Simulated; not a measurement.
# Rh2BaSi2, r2SCAN with spin-orbit coupling: a self-consistent calculation at fixed positions

Program: an electronic-structure code (development build), plane waves with its own PAW datasets. The cell is a known structure type with other elements put in, then strained and with its atoms displaced. It was generated, and needn't be a real material.

## Input

Lengths are in Å, energies in eV and positions fractional. Keys for the starting density, mixing and convergence are left out.

```yaml
crystal:
  lattice:
    - [-0.140315, 4.428833, -0.04329]
    - [4.17615, -0.140315, -0.084674]
    - [2.139576, 2.206457, -6.187358]
  atoms:
    - { symbol: Rh, position: [0.766137, 0.20278, 0.49815] }
    - { symbol: Rh, position: [0.23712, 0.71054, 0.507328] }
    - { symbol: Ba, position: [0.973591, 0.998394, 0.974478] }
    - { symbol: Si, position: [0.333297, 0.353365, 0.372303] }
    - { symbol: Si, position: [0.683047, 0.681799, 0.628035] }
kpoints:
  mp_grid: { grid: [4, 5, 3], shift: [0.0, 0.5, 0.0] }
magnetization:
  noncollinear: true
  spin_orbit: true
scf:
  occupations: { method: cold, width: 0.0561 }
hamiltonian:
  pseudopotentials: { kind: paw_fr }
  xc: r2scan
basis:
  ecutwfc: 500
```

## Result

- Free energy: -20048.0984 eV per cell, -4009.6197 eV per atom (its zero depends on the PAW datasets)
- Energy extrapolated to zero smearing: -20048.0979 eV per cell
- Valence electrons: 52
- k-points at the start of the run: 31
- Spin: spinor wavefunctions, with every site's spin moment under 0.01 μB

Electrons near each atom are the smooth valence density's integral over a sphere (radii in Å: Rh 1.40, Ba 1.40, Si 1.40). The spheres may overlap, only waves up to 11 Å⁻¹ are summed, and the values aren't ionic charges.

| Atom | Electrons |
|---|---|
| Rh 1 | 16.76 |
| Rh 2 | 16.81 |
| Ba 3 | 7.33 |
| Si 4 | 4.27 |
| Si 5 | 4.26 |

Long-wave Fourier components of the smooth valence density, as its integral over the cell times exp(-iG·r), in electrons:

| h k l | d, Å | Re | Im |
|---|---|---|---|
| 0 0 1 | 6.119 | -27.1 | 1.71 |
| 1 0 1 | 4.187 | 2.08 | 1.86 |
| 1 0 0 | 4.129 | 5.79 | 0.97 |
| 0 1 1 | 3.995 | 2.71 | 0.64 |
| 0 1 0 | 3.896 | 3.65 | 0.46 |
| 1 -1 0 | 3.137 | -15.2 | 7.05 |
| 0 0 2 | 3.059 | 24.8 | 0.32 |
| 1 0 2 | 3.031 | 5.76 | 1.46 |
| 0 1 2 | 2.977 | 6.58 | 1.28 |
| 1 0 -1 | 2.966 | 2.71 | -0.09 |
| 1 1 1 | 2.937 | -15.5 | -4.53 |
| 0 1 -1 | 2.857 | 4.84 | -0.63 |
| 1 -1 -1 | 2.809 | 21.1 | -5.45 |
| 1 -1 1 | 2.774 | 20.8 | -5.16 |

This state isn't known to be the ground state.
